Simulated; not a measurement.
# Rb2Mn6S4, PBEsol: a self-consistent calculation at fixed positions

Program: an electronic-structure code (development build), plane waves with its own PAW datasets. The cell is a known structure type with other elements put in, at an estimated volume. It was generated, and needn't be a real material.

## Input

Lengths are in Å, energies in eV and positions fractional. Keys for the starting density, mixing and convergence are left out.

```yaml
crystal:
  lattice:
    - [0.0, 3.999337, 0.0]
    - [7.516136, -1.999669, 0.0]
    - [3.21115, 0.0, -7.856937]
  atoms:
    - { symbol: Rb, position: [0.1354, 0.2708, 0.9574] }
    - { symbol: Rb, position: [0.8646, 0.7292, 0.0426] }
    - { symbol: Mn, position: [0.5942, 0.1884, 0.3623] }
    - { symbol: Mn, position: [0.4058, 0.8116, 0.6377] }
    - { symbol: Mn, position: [0.689, 0.378, 0.5705] }
    - { symbol: Mn, position: [0.311, 0.622, 0.4295] }
    - { symbol: Mn, position: [0.0609, 0.1218, 0.5968] }
    - { symbol: Mn, position: [0.9391, 0.8782, 0.4032] }
    - { symbol: S, position: [0.477, 0.954, 0.2485] }
    - { symbol: S, position: [0.523, 0.046, 0.7515] }
    - { symbol: S, position: [0.1921, 0.3842, 0.3247] }
    - { symbol: S, position: [0.8079, 0.6158, 0.6753] }
kpoints:
  mp_grid: { grid: [5, 3, 3], shift: [0.0, 0.5, 0.5] }
magnetization:
  spin_polarized: false
scf:
  occupations: { method: fermi_dirac, width: 0.0165 }
  lower_state_search: "off"
hamiltonian:
  pseudopotentials: { kind: paw }
  xc: pbesol
basis:
  ecutwfc: 420
```

## Result

- Free energy: -33186.0670 eV per cell, -2765.5056 eV per atom (its zero depends on the PAW datasets)
- Energy extrapolated to zero smearing: -33186.0571 eV per cell
- Valence electrons: 132
- k-points at the start of the run: 23
- Spin: not polarised

Electrons near each atom are the smooth valence density's integral over a sphere (radii in Å: Rb 1.40, Mn 1.40, S 1.32). The spheres may overlap, only waves up to 11 Å⁻¹ are summed, and the values aren't ionic charges.

| Atom | Electrons |
|---|---|
| Rb 1 | 7.48 |
| Rb 2 | 7.48 |
| Mn 3 | 14.51 |
| Mn 4 | 14.51 |
| Mn 5 | 14.53 |
| Mn 6 | 14.53 |
| Mn 7 | 14.58 |
| Mn 8 | 14.58 |
| S 9 | 5.49 |
| S 10 | 5.49 |
| S 11 | 5.41 |
| S 12 | 5.41 |

Long-wave Fourier components of the smooth valence density, as its integral over the cell times exp(-iG·r), in electrons:

| h k l | d, Å | Re | Im |
|---|---|---|---|
| 0 0 1 | 7.857 | -56.7 | 0.00 |
| 0 1 0 | 6.957 | 10.8 | 0.00 |
| 0 1 1 | 6.591 | -2.98 | 0.00 |
| 0 1 -1 | 4.441 | -3.61 | 0.00 |
| 0 1 2 | 4.160 | -8.34 | 0.00 |
| 0 0 2 | 3.929 | 17.2 | 0.00 |
| 1 0 0 | 3.844 | -4.00 | 0.00 |
| 1 -1 0 | 3.844 | -4.01 | 0.00 |
| 0 2 1 | 3.749 | -0.79 | 0.00 |
| 1 -1 -1 | 3.605 | 8.96 | 0.00 |
| 1 0 1 | 3.605 | 8.96 | 0.00 |
| 0 2 0 | 3.479 | -17.7 | 0.00 |
| 1 0 -1 | 3.318 | 6.11 | 0.00 |
| 1 -1 1 | 3.318 | 6.11 | 0.00 |

This state isn't known to be the ground state.
